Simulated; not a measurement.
# F12Cs2Br2Cl, PBE: a self-consistent calculation at fixed positions

Program: an electronic-structure code (development build), plane waves with its own PAW datasets. The cell is a crystal's, with a point defect. It was generated, and needn't be a real material.

## Input

Lengths are in Å, energies in eV and positions fractional. Keys for the starting density, mixing and convergence are left out.

```yaml
crystal:
  lattice:
    - [5.352269, 0.054259, 0.013523]
    - [-1.104146, 10.442783, 0.190843]
    - [-0.59954, -0.577414, 5.316862]
  atoms:
    - { symbol: F, position: [0.081397, 0.397463, 0.694346] }
    - { symbol: F, position: [0.068155, 0.906892, 0.672581] }
    - { symbol: F, position: [0.692547, 0.045383, 0.788182] }
    - { symbol: F, position: [0.70628, 0.553397, 0.838633] }
    - { symbol: F, position: [0.833471, 0.347278, 0.056982] }
    - { symbol: F, position: [0.819316, 0.845504, 0.099927] }
    - { symbol: F, position: [0.932429, 0.10606, 0.288364] }
    - { symbol: F, position: [0.921601, 0.605904, 0.309375] }
    - { symbol: F, position: [0.291076, 0.455793, 0.174361] }
    - { symbol: F, position: [0.299543, 0.948844, 0.197615] }
    - { symbol: F, position: [0.208658, 0.149318, 0.922503] }
    - { symbol: F, position: [0.180974, 0.646351, 0.893717] }
    - { symbol: Cs, position: [0.481087, 0.261633, 0.500059] }
    - { symbol: Cs, position: [0.509375, 0.731405, 0.5128] }
    - { symbol: Br, position: [0.012207, 0.002777, 0.996664] }
    - { symbol: Br, position: [0.962375, 0.488952, 0.992805] }
    - { symbol: Cl, position: [0.032875, 0.247566, 0.001702] }
kpoints:
  mp_grid: { grid: [4, 2, 4], shift: [0.5, 0.5, 0.0] }
magnetization:
  spin_polarized: false
scf:
  occupations: { method: cold, width: 0.0305 }
  lower_state_search: "off"
hamiltonian:
  pseudopotentials: { kind: paw }
  xc: pbe
basis:
  ecutwfc: 420
```

## Result

- Free energy: -27666.5318 eV per cell, -1627.4430 eV per atom (its zero depends on the PAW datasets)
- Energy extrapolated to zero smearing: -27666.5297 eV per cell
- Valence electrons: 123
- k-points at the start of the run: 16
- Spin: not polarised

Electrons near each atom are the smooth valence density's integral over a sphere (radii in Å: F 0.96, Cs 1.40, Br 1.40, Cl 1.28). The spheres may overlap, only waves up to 11 Å⁻¹ are summed, and the values aren't ionic charges.

| Atom | Electrons |
|---|---|
| F 1 | 6.66 |
| F 2 | 6.58 |
| F 3 | 6.61 |
| F 4 | 6.72 |
| F 5 | 7.03 |
| F 6 | 6.57 |
| F 7 | 6.66 |
| F 8 | 6.60 |
| F 9 | 6.66 |
| F 10 | 6.60 |
| F 11 | 6.98 |
| F 12 | 6.60 |
| Cs 13 | 6.69 |
| Cs 14 | 6.69 |
| Br 15 | 6.59 |
| Br 16 | 7.60 |
| Cl 17 | 7.92 |

Long-wave Fourier components of the smooth valence density, as its integral over the cell times exp(-iG·r), in electrons:

| h k l | d, Å | Re | Im |
|---|---|---|---|
| 0 1 0 | 10.414 | -1.32 | -6.55 |
| 0 0 1 | 5.328 | 25.6 | 1.09 |
| 1 0 0 | 5.291 | 28.7 | -1.81 |
| 0 2 0 | 5.207 | 12.7 | -1.21 |
| 1 -1 0 | 4.930 | 3.35 | 4.58 |
| 0 1 -1 | 4.923 | -2.43 | -5.54 |
| 0 1 1 | 4.582 | -0.99 | -7.91 |
| 1 1 0 | 4.530 | -3.39 | -5.96 |
| 1 0 -1 | 3.998 | 18.8 | 1.35 |
| 1 -2 0 | 3.922 | 5.60 | -1.30 |
| 0 2 -1 | 3.900 | 7.45 | -1.21 |
| 1 -1 -1 | 3.748 | 0.62 | 6.23 |
| 1 1 -1 | 3.717 | -0.94 | -7.00 |
| 0 2 1 | 3.570 | 11.1 | 0.34 |

This state isn't known to be the ground state.
